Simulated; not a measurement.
# Si4Al4Ce2, r2SCAN: a self-consistent calculation at fixed positions

Program: an electronic-structure code (development build), plane waves with its own PAW datasets. The cell is a known structure type with other elements put in, at an estimated volume. It was generated, and needn't be a real material.

## Input

Lengths are in Å, energies in eV and positions fractional. Keys for the starting density, mixing and convergence are left out.

```yaml
crystal:
  lattice:
    - [4.305751, 0.0, 0.0]
    - [-4.30575, 7.457786, 0.0]
    - [0.0, 0.0, 6.754743]
  atoms:
    - { symbol: Si, position: [0.3333, 0.33335, 0.2599] }
    - { symbol: Si, position: [0.3333, 0.83335, 0.2599] }
    - { symbol: Si, position: [0.6667, 0.16665, 0.7401] }
    - { symbol: Si, position: [0.6667, 0.66665, 0.7401] }
    - { symbol: Al, position: [0.3333, 0.33335, 0.6444] }
    - { symbol: Al, position: [0.3333, 0.83335, 0.6444] }
    - { symbol: Al, position: [0.6667, 0.16665, 0.3556] }
    - { symbol: Al, position: [0.6667, 0.66665, 0.3556] }
    - { symbol: Ce, position: [0.0, 0.0, 0.0], spin: 1.0 }
    - { symbol: Ce, position: [0.0, 0.5, 0.0], spin: -1.0 }
kpoints:
  mp_grid: { grid: [5, 3, 3], shift: [0.0, 0.0, 0.0] }
magnetization:
  spin_polarized: true
scf:
  occupations: { method: methfessel_paxton, width: 0.1676 }
hamiltonian:
  pseudopotentials: { kind: paw }
  xc: r2scan
basis:
  ecutwfc: 500
```

## Result

- Free energy: -17901.4089 eV per cell, -1790.1409 eV per atom (its zero depends on the PAW datasets)
- Energy extrapolated to zero smearing: -17901.4104 eV per cell
- Valence electrons: 52
- k-points at the start of the run: 23
- Spin: collinear
- Total spin moment of the cell: about 0.0 μB

Electrons near each atom are the smooth valence density's integral over a sphere (radii in Å: Si 1.40, Al 1.40, Ce 1.40). The spheres may overlap, only waves up to 11 Å⁻¹ are summed, and the values aren't ionic charges. The spin moments are the program's own, from other spheres that don't overlap.

| Atom | Electrons | Spin moment, μB |
|---|---|---|
| Si 1 | 3.46 | 0.00 |
| Si 2 | 3.46 | 0.00 |
| Si 3 | 3.46 | 0.00 |
| Si 4 | 3.46 | 0.00 |
| Al 5 | 2.06 | 0.00 |
| Al 6 | 2.06 | 0.00 |
| Al 7 | 2.06 | 0.00 |
| Al 8 | 2.06 | 0.00 |
| Ce 9 | 9.35 | 0.98 |
| Ce 10 | 9.35 | -0.98 |

Long-wave Fourier components of the smooth valence density, as its integral over the cell times exp(-iG·r), in electrons:

| h k l | d, Å | Re | Im |
|---|---|---|---|
| 0 0 1 | 6.755 | 13.2 | 0.00 |
| 0 2 0 | 3.729 | 6.81 | 0.00 |
| 1 0 0 | 3.729 | 6.81 | 0.00 |
| 1 -2 0 | 3.729 | 6.80 | 0.00 |
| 0 0 2 | 3.377 | 4.26 | 0.00 |
| 0 2 1 | 3.264 | 14.4 | 0.00 |
| 0 2 -1 | 3.264 | 8.38 | 0.00 |
| 1 0 1 | 3.264 | 8.38 | 0.00 |
| 1 0 -1 | 3.264 | 14.4 | 0.00 |
| 1 -2 1 | 3.264 | 14.4 | 0.00 |
| 1 -2 -1 | 3.264 | 8.39 | 0.00 |
| 0 2 2 | 2.503 | 7.57 | 0.00 |
| 0 2 -2 | 2.503 | 7.38 | 0.00 |
| 1 0 2 | 2.503 | 7.42 | 0.00 |

A later search on this cell and these settings reached a state 1.3 meV per atom lower, so the state above isn't the ground state. An open f shell has many self-consistent states, and a run often ends in a higher one.
